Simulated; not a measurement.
# Fe4B4Tm2, PBE: a self-consistent calculation at fixed positions

Program: an electronic-structure code (development build), plane waves with its own PAW datasets. The cell is strained, with displaced atoms. It was generated, and needn't be a real material.

## Input

Lengths are in Å, energies in eV and positions fractional. Keys for the starting density, mixing and convergence are left out.

```yaml
crystal:
  lattice:
    - [-1.899425, 1.765792, 4.637792]
    - [3.585597, -0.038994, -0.065417]
    - [-0.077987, 6.887573, 0.036642]
  atoms:
    - { symbol: Fe, position: [0.525612, 0.182638, 0.624233] }
    - { symbol: Fe, position: [0.521838, 0.266165, 0.11153] }
    - { symbol: Fe, position: [0.527894, 0.826986, 0.881392] }
    - { symbol: Fe, position: [0.485854, 0.76322, 0.372375] }
    - { symbol: B, position: [0.756098, 0.374848, 0.32605] }
    - { symbol: B, position: [0.7151, 0.359083, 0.811778] }
    - { symbol: B, position: [0.252797, 0.662879, 0.154365] }
    - { symbol: B, position: [0.233257, 0.583039, 0.718317] }
    - { symbol: Tm, position: [0.980061, 0.020542, 0.97486] }
    - { symbol: Tm, position: [0.034943, 0.103846, 0.479847] }
kpoints:
  mp_grid: { grid: [4, 6, 3], shift: [0.5, 0.0, 0.5] }
magnetization:
  spin_polarized: false
scf:
  occupations: { method: fermi_dirac }
  lower_state_search: "off"
hamiltonian:
  pseudopotentials: { kind: paw }
  xc: pbe
basis:
  ecutwfc: 420
```

## Result

- Free energy: -44368.1904 eV per cell, -4436.8190 eV per atom (its zero depends on the PAW datasets)
- Energy extrapolated to zero smearing: -44367.7472 eV per cell
- Valence electrons: 122
- k-points at the start of the run: 36
- Spin: not polarised

Electrons near each atom are the smooth valence density's integral over a sphere (radii in Å: Fe 1.40, B 1.15, Tm 1.40). The spheres may overlap, only waves up to 11 Å⁻¹ are summed, and the values aren't ionic charges.

| Atom | Electrons |
|---|---|
| Fe 1 | 16.71 |
| Fe 2 | 16.59 |
| Fe 3 | 17.08 |
| Fe 4 | 16.29 |
| B 5 | 2.92 |
| B 6 | 3.53 |
| B 7 | 3.00 |
| B 8 | 2.85 |
| Tm 9 | 21.21 |
| Tm 10 | 21.15 |

Long-wave Fourier components of the smooth valence density, as its integral over the cell times exp(-iG·r), in electrons:

| h k l | d, Å | Re | Im |
|---|---|---|---|
| 0 0 1 | 6.427 | 2.03 | 1.44 |
| 1 0 1 | 4.599 | -4.73 | 8.24 |
| 1 0 0 | 4.593 | -17.0 | 3.47 |
| 1 -1 0 | 3.381 | 13.9 | 12.4 |
| 0 1 0 | 3.297 | 35.7 | -12.8 |
| 1 0 2 | 3.235 | 26.9 | 7.73 |
| 1 0 -1 | 3.229 | 1.99 | 6.73 |
| 0 0 2 | 3.213 | 30.2 | 9.70 |
| 1 -1 1 | 3.180 | 3.51 | -8.77 |
| 0 1 1 | 3.091 | 2.99 | 13.9 |
| 1 -1 -1 | 2.834 | 3.42 | 0.10 |
| 0 1 -1 | 2.798 | 1.06 | -1.08 |
| 1 -1 2 | 2.510 | -12.3 | 16.2 |
| 2 -1 1 | 2.463 | -4.50 | 8.03 |

This state isn't known to be the ground state.
